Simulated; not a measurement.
# Ba2F2Br2, PBEsol: a self-consistent calculation at fixed positions

Program: an electronic-structure code (development build), plane waves with its own PAW datasets. The cell is a known structure type with other elements put in, at an estimated volume. It was generated, and needn't be a real material.

## Input

Lengths are in Å, energies in eV and positions fractional. Keys for the starting density, mixing and convergence are left out.

```yaml
crystal:
  lattice:
    - [4.495717, 0.0, 0.0]
    - [0.0, 4.495717, 0.0]
    - [0.0, 0.0, 7.392216]
  atoms:
    - { symbol: Ba, position: [0.25, 0.25, 0.2049] }
    - { symbol: Ba, position: [0.75, 0.75, 0.7951] }
    - { symbol: F, position: [0.75, 0.25, 0.0] }
    - { symbol: F, position: [0.25, 0.75, 0.0] }
    - { symbol: Br, position: [0.25, 0.25, 0.6472] }
    - { symbol: Br, position: [0.75, 0.75, 0.3528] }
kpoints:
  mp_grid: { grid: [4, 4, 3], shift: [0.5, 0.5, 0.0] }
magnetization:
  spin_polarized: false
scf:
  occupations: { method: fermi_dirac }
  lower_state_search: "off"
hamiltonian:
  pseudopotentials: { kind: paw }
  xc: pbesol
basis:
  ecutwfc: 420
```

## Result

- Free energy: -18812.2223 eV per cell, -3135.3704 eV per atom (its zero depends on the PAW datasets)
- Energy extrapolated to zero smearing: -18812.2223 eV per cell
- Valence electrons: 48
- k-points at the start of the run: 6
- Spin: not polarised

Electrons near each atom are the smooth valence density's integral over a sphere (radii in Å: Ba 1.40, F 0.96, Br 1.40). The spheres may overlap, only waves up to 11 Å⁻¹ are summed, and the values aren't ionic charges.

| Atom | Electrons |
|---|---|
| Ba 1 | 7.33 |
| Ba 2 | 7.33 |
| F 3 | 6.67 |
| F 4 | 6.67 |
| Br 5 | 6.12 |
| Br 6 | 6.12 |

Long-wave Fourier components of the smooth valence density, as its integral over the cell times exp(-iG·r), in electrons:

| h k l | d, Å | Re | Im |
|---|---|---|---|
| 0 0 1 | 7.392 | 10.7 | 0.00 |
| 0 1 1 | 3.841 | -2.88 | 0.00 |
| 0 1 -1 | 3.841 | 2.88 | 0.00 |
| 1 0 1 | 3.841 | -2.88 | 0.00 |
| 1 0 -1 | 3.841 | 2.88 | 0.00 |
| 0 0 2 | 3.696 | 1.98 | 0.00 |
| 1 1 0 | 3.179 | -2.64 | 0.00 |
| 1 -1 0 | 3.179 | 2.64 | 0.00 |
| 1 1 1 | 2.920 | 12.4 | 0.00 |
| 1 1 -1 | 2.920 | 12.4 | 0.00 |
| 1 -1 1 | 2.920 | -12.4 | 0.00 |
| 1 -1 -1 | 2.920 | -12.4 | 0.00 |
| 0 1 2 | 2.855 | -8.36 | 0.00 |
| 0 1 -2 | 2.855 | 8.36 | 0.00 |

This state isn't known to be the ground state.
